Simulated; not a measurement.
# SrHGeGa, r2SCAN: a self-consistent calculation at fixed positions

Program: an electronic-structure code (development build), plane waves with its own PAW datasets. The cell matches entry 4124013 of the Crystallography Open Database, at 1.015 times its volume per atom.

## Input

Lengths are in Å, energies in eV and positions fractional. Keys for the starting density, mixing and convergence are left out.

```yaml
crystal:
  lattice:
    - [4.24337, 0.0, 0.0]
    - [-2.121685, 3.674871, 0.0]
    - [0.0, 0.0, 4.994134]
  atoms:
    - { symbol: Sr, position: [0.0, 0.0, 0.0] }
    - { symbol: H, position: [0.6667, 0.3333, 0.9056] }
    - { symbol: Ge, position: [0.3333, 0.6667, 0.4402] }
    - { symbol: Ga, position: [0.6667, 0.3333, 0.5585] }
kpoints:
  mp_grid: { grid: [5, 5, 4], shift: [0.0, 0.0, 0.0] }
magnetization:
  spin_polarized: false
scf:
  occupations: { method: fermi_dirac }
  lower_state_search: "off"
hamiltonian:
  pseudopotentials: { kind: paw }
  xc: r2scan
basis:
  ecutwfc: 500
```

## Result

- Free energy: -11666.5495 eV per cell, -2916.6374 eV per atom (its zero depends on the PAW datasets)
- Energy extrapolated to zero smearing: -11666.5489 eV per cell
- Valence electrons: 38
- k-points at the start of the run: 33
- Spin: not polarised

Electrons near each atom are the smooth valence density's integral over a sphere (radii in Å: Sr 1.40, H 0.66, Ge 1.40, Ga 1.40). The spheres may overlap, only waves up to 11 Å⁻¹ are summed, and the values aren't ionic charges.

| Atom | Electrons |
|---|---|
| Sr 1 | 8.03 |
| H 2 | 0.70 |
| Ge 3 | 13.09 |
| Ga 4 | 12.23 |

Long-wave Fourier components of the smooth valence density, as its integral over the cell times exp(-iG·r), in electrons:

| h k l | d, Å | Re | Im |
|---|---|---|---|
| 0 0 1 | 4.994 | -13.8 | 0.06 |
| 1 0 0 | 3.675 | -5.21 | -0.01 |
| 0 1 0 | 3.675 | -5.21 | 0.01 |
| 1 -1 0 | 3.675 | -5.22 | 0.01 |
| 0 1 1 | 2.960 | 19.2 | -1.02 |
| 0 1 -1 | 2.960 | 6.66 | -0.95 |
| 1 0 1 | 2.960 | 6.66 | 0.95 |
| 1 0 -1 | 2.960 | 19.2 | 1.02 |
| 1 -1 1 | 2.960 | 19.2 | -1.02 |
| 1 -1 -1 | 2.960 | 6.67 | -0.95 |
| 0 0 2 | 2.497 | 16.1 | 0.96 |
| 1 1 0 | 2.122 | 18.0 | 0.00 |
| 1 -2 0 | 2.122 | 18.0 | 0.00 |
| 2 -1 0 | 2.122 | 18.0 | 0.00 |

This state isn't known to be the ground state.
